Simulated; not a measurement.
# Rb2Br6Mn2, a composed functional: a self-consistent calculation at fixed positions

Program: an electronic-structure code (development build), plane waves with its own PAW datasets. The cell matches entry 1532234 of the Crystallography Open Database, at 1.038 times its volume per atom.

## Input

Lengths are in Å, energies in eV and positions fractional. Keys for the starting density, mixing and convergence are left out.

```yaml
crystal:
  lattice:
    - [3.777361, 6.54258, 0.0]
    - [-3.777361, 6.54258, 0.0]
    - [0.0, 0.0, 6.624303]
  atoms:
    - { symbol: Rb, position: [0.3333, 0.3334, 0.75] }
    - { symbol: Rb, position: [0.6666, 0.6667, 0.25] }
    - { symbol: Br, position: [0.16, 0.16, 0.25] }
    - { symbol: Br, position: [0.84, 0.32, 0.75] }
    - { symbol: Br, position: [0.68, 0.16, 0.25] }
    - { symbol: Br, position: [0.84, 0.84, 0.75] }
    - { symbol: Br, position: [0.16, 0.68, 0.25] }
    - { symbol: Br, position: [0.32, 0.84, 0.75] }
    - { symbol: Mn, position: [0.0, 0.0, 0.0] }
    - { symbol: Mn, position: [0.0, 0.0, 0.5] }
kpoints:
  mp_grid: { grid: [3, 3, 3], shift: [0.0, 0.0, 0.5] }
magnetization:
  spin_polarized: false
scf:
  occupations: { method: fermi_dirac }
  lower_state_search: "off"
hamiltonian:
  pseudopotentials: { kind: paw }
  xc: { exchange: r2scan, correlation: pbe }
basis:
  ecutwfc: 500
```

## Result

- Free energy: -31126.0919 eV per cell, -3112.6092 eV per atom (its zero depends on the PAW datasets)
- Energy extrapolated to zero smearing: -31125.9319 eV per cell
- Valence electrons: 90
- k-points at the start of the run: 8
- Spin: not polarised

Electrons near each atom are the smooth valence density's integral over a sphere (radii in Å: Rb 1.40, Br 1.40, Mn 1.40). The spheres may overlap, only waves up to 11 Å⁻¹ are summed, and the values aren't ionic charges.

| Atom | Electrons |
|---|---|
| Rb 1 | 7.44 |
| Rb 2 | 7.44 |
| Br 3 | 6.12 |
| Br 4 | 6.12 |
| Br 5 | 6.12 |
| Br 6 | 6.12 |
| Br 7 | 6.12 |
| Br 8 | 6.12 |
| Mn 9 | 13.97 |
| Mn 10 | 13.97 |

Long-wave Fourier components of the smooth valence density, as its integral over the cell times exp(-iG·r), in electrons:

| h k l | d, Å | Re | Im |
|---|---|---|---|
| 0 1 0 | 6.543 | 27.6 | 0.00 |
| 1 0 0 | 6.543 | 27.6 | 0.00 |
| 1 1 0 | 6.543 | 27.6 | 0.00 |
| 0 1 1 | 4.655 | 2.97 | 0.00 |
| 0 1 -1 | 4.655 | -2.97 | 0.00 |
| 1 0 1 | 4.655 | 2.97 | 0.00 |
| 1 0 -1 | 4.655 | -2.97 | 0.00 |
| 1 1 1 | 4.655 | -2.98 | 0.00 |
| 1 1 -1 | 4.655 | 2.98 | 0.00 |
| 1 -1 0 | 3.777 | 25.6 | 0.01 |
| 1 2 0 | 3.777 | 25.6 | 0.00 |
| 2 1 0 | 3.777 | 25.6 | 0.00 |
| 0 0 2 | 3.312 | -8.14 | 0.00 |
| 0 2 0 | 3.271 | 7.14 | 0.00 |

This state isn't known to be the ground state.
